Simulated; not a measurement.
# K2Se4Nb2, PBE: a self-consistent calculation at fixed positions

Program: an electronic-structure code (development build), plane waves with its own PAW datasets. The cell is a crystal's, with a point defect. It was generated, and needn't be a real material.

## Input

Lengths are in Å, energies in eV and positions fractional. Keys for the starting density, mixing and convergence are left out.

```yaml
crystal:
  lattice:
    - [3.452546, 0.011598, 0.008743]
    - [-1.716228, 2.981812, 0.027211]
    - [0.04281, 0.178567, 17.92672]
  atoms:
    - { symbol: K, position: [0.995215, 0.990009, 0.000807] }
    - { symbol: K, position: [0.996454, 0.991841, 0.501076] }
    - { symbol: Se, position: [0.334773, 0.658641, 0.153418] }
    - { symbol: Se, position: [0.666949, 0.333429, 0.650318] }
    - { symbol: Se, position: [0.334021, 0.679234, 0.348364] }
    - { symbol: Nb, position: [0.675849, 0.349365, 0.850322] }
    - { symbol: Nb, position: [0.990263, 0.003224, 0.246757] }
    - { symbol: Se, position: [0.995068, 0.990429, 0.749277] }
kpoints:
  mp_grid: { grid: [6, 6, 1], shift: [0.0, 0.5, 0.0] }
magnetization:
  spin_polarized: false
scf:
  occupations: { method: fermi_dirac }
  lower_state_search: "off"
hamiltonian:
  pseudopotentials: { kind: paw }
  xc: pbe
basis:
  ecutwfc: 420
```

## Result

- Free energy: -34058.0810 eV per cell, -4257.2601 eV per atom (its zero depends on the PAW datasets)
- Energy extrapolated to zero smearing: -34057.9687 eV per cell
- Valence electrons: 108
- k-points at the start of the run: 18
- Spin: not polarised

Electrons near each atom are the smooth valence density's integral over a sphere (radii in Å: K 1.40, Se 1.40, Nb 1.40). The spheres may overlap, only waves up to 11 Å⁻¹ are summed, and the values aren't ionic charges.

| Atom | Electrons |
|---|---|
| K 1 | 7.94 |
| K 2 | 7.89 |
| Se 3 | 15.19 |
| Se 4 | 14.91 |
| Se 5 | 15.08 |
| Nb 6 | 11.13 |
| Nb 7 | 11.33 |
| Se 8 | 15.12 |

Long-wave Fourier components of the smooth valence density, as its integral over the cell times exp(-iG·r), in electrons:

| h k l | d, Å | Re | Im |
|---|---|---|---|
| 0 0 1 | 17.924 | -1.71 | 0.31 |
| 0 0 2 | 8.962 | -29.5 | -3.77 |
| 0 0 3 | 5.975 | 2.85 | -3.18 |
| 0 0 4 | 4.481 | -3.36 | 3.46 |
| 0 0 5 | 3.585 | 1.22 | 8.16 |
| 1 0 0 | 2.998 | 8.20 | -2.44 |
| 0 0 6 | 2.987 | 25.2 | 0.27 |
| 0 1 0 | 2.987 | 7.63 | 5.31 |
| 1 -1 0 | 2.981 | 8.03 | 3.39 |
| 1 0 1 | 2.964 | -26.0 | 4.38 |
| 0 1 1 | 2.956 | 26.8 | 7.14 |
| 1 0 -1 | 2.950 | 28.9 | -8.21 |
| 1 -1 -1 | 2.943 | -26.0 | -3.78 |
| 1 -1 1 | 2.937 | 30.4 | 8.62 |

This state isn't known to be the ground state.
